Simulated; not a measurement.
# Yb3Pd3Tl3, PBE: a self-consistent calculation at fixed positions

Program: an electronic-structure code (development build), plane waves with its own PAW datasets. The cell is strained, with displaced atoms. It was generated, and needn't be a real material.

## Input

Lengths are in Å, energies in eV and positions fractional. Keys for the starting density, mixing and convergence are left out.

```yaml
crystal:
  lattice:
    - [3.847337, 6.719995, 0.040678]
    - [-3.770235, 6.67548, 0.222897]
    - [-0.092042, 0.076866, 4.016572]
  atoms:
    - { symbol: Yb, position: [0.559344, 0.444677, 0.493174] }
    - { symbol: Yb, position: [0.382782, 0.028747, 0.456048] }
    - { symbol: Yb, position: [0.019319, 0.552314, 0.516179] }
    - { symbol: Pd, position: [0.032009, 0.973828, 0.481524] }
    - { symbol: Pd, position: [0.350299, 0.335777, 0.978473] }
    - { symbol: Pd, position: [0.679778, 0.643342, 0.034704] }
    - { symbol: Tl, position: [0.25583, 0.754233, 0.009963] }
    - { symbol: Tl, position: [0.7773, 0.9985, 0.02217] }
    - { symbol: Tl, position: [0.974918, 0.255422, 0.060218] }
kpoints:
  mp_grid: { grid: [3, 3, 5], shift: [0.5, 0.5, 0.5] }
magnetization:
  spin_polarized: false
scf:
  occupations: { method: fermi_dirac, width: 0.1242 }
  lower_state_search: "off"
hamiltonian:
  pseudopotentials: { kind: paw }
  xc: pbe
basis:
  ecutwfc: 420
```

## Result

- Free energy: -96640.0089 eV per cell, -10737.7788 eV per atom (its zero depends on the PAW datasets)
- Energy extrapolated to zero smearing: -96639.7129 eV per cell
- Valence electrons: 165
- k-points at the start of the run: 23
- Spin: not polarised

Electrons near each atom are the smooth valence density's integral over a sphere (radii in Å: Yb 1.40, Pd 1.40, Tl 1.40). The spheres may overlap, only waves up to 11 Å⁻¹ are summed, and the values aren't ionic charges.

| Atom | Electrons |
|---|---|
| Yb 1 | 22.08 |
| Yb 2 | 22.02 |
| Yb 3 | 22.02 |
| Pd 4 | 17.55 |
| Pd 5 | 17.33 |
| Pd 6 | 17.32 |
| Tl 7 | 11.53 |
| Tl 8 | 11.39 |
| Tl 9 | 11.53 |

Long-wave Fourier components of the smooth valence density, as its integral over the cell times exp(-iG·r), in electrons:

| h k l | d, Å | Re | Im |
|---|---|---|---|
| 1 1 0 | 6.694 | 0.77 | -3.56 |
| 1 0 0 | 6.654 | -2.84 | -9.44 |
| 0 1 0 | 6.580 | -11.0 | -2.74 |
| 0 0 1 | 4.011 | -16.2 | -11.9 |
| 2 1 0 | 3.872 | 6.10 | 14.5 |
| 1 2 0 | 3.828 | 12.4 | -6.59 |
| 1 -1 0 | 3.805 | 15.6 | -23.0 |
| 0 1 1 | 3.520 | -2.94 | -6.65 |
| 1 1 1 | 3.502 | -10.2 | 2.42 |
| 1 0 -1 | 3.469 | -7.55 | 10.1 |
| 1 0 1 | 3.402 | -3.63 | 13.4 |
| 1 1 -1 | 3.382 | 8.54 | 2.88 |
| 2 2 0 | 3.347 | 25.0 | 0.68 |
| 0 1 -1 | 3.337 | -2.50 | 8.05 |

This state isn't known to be the ground state.
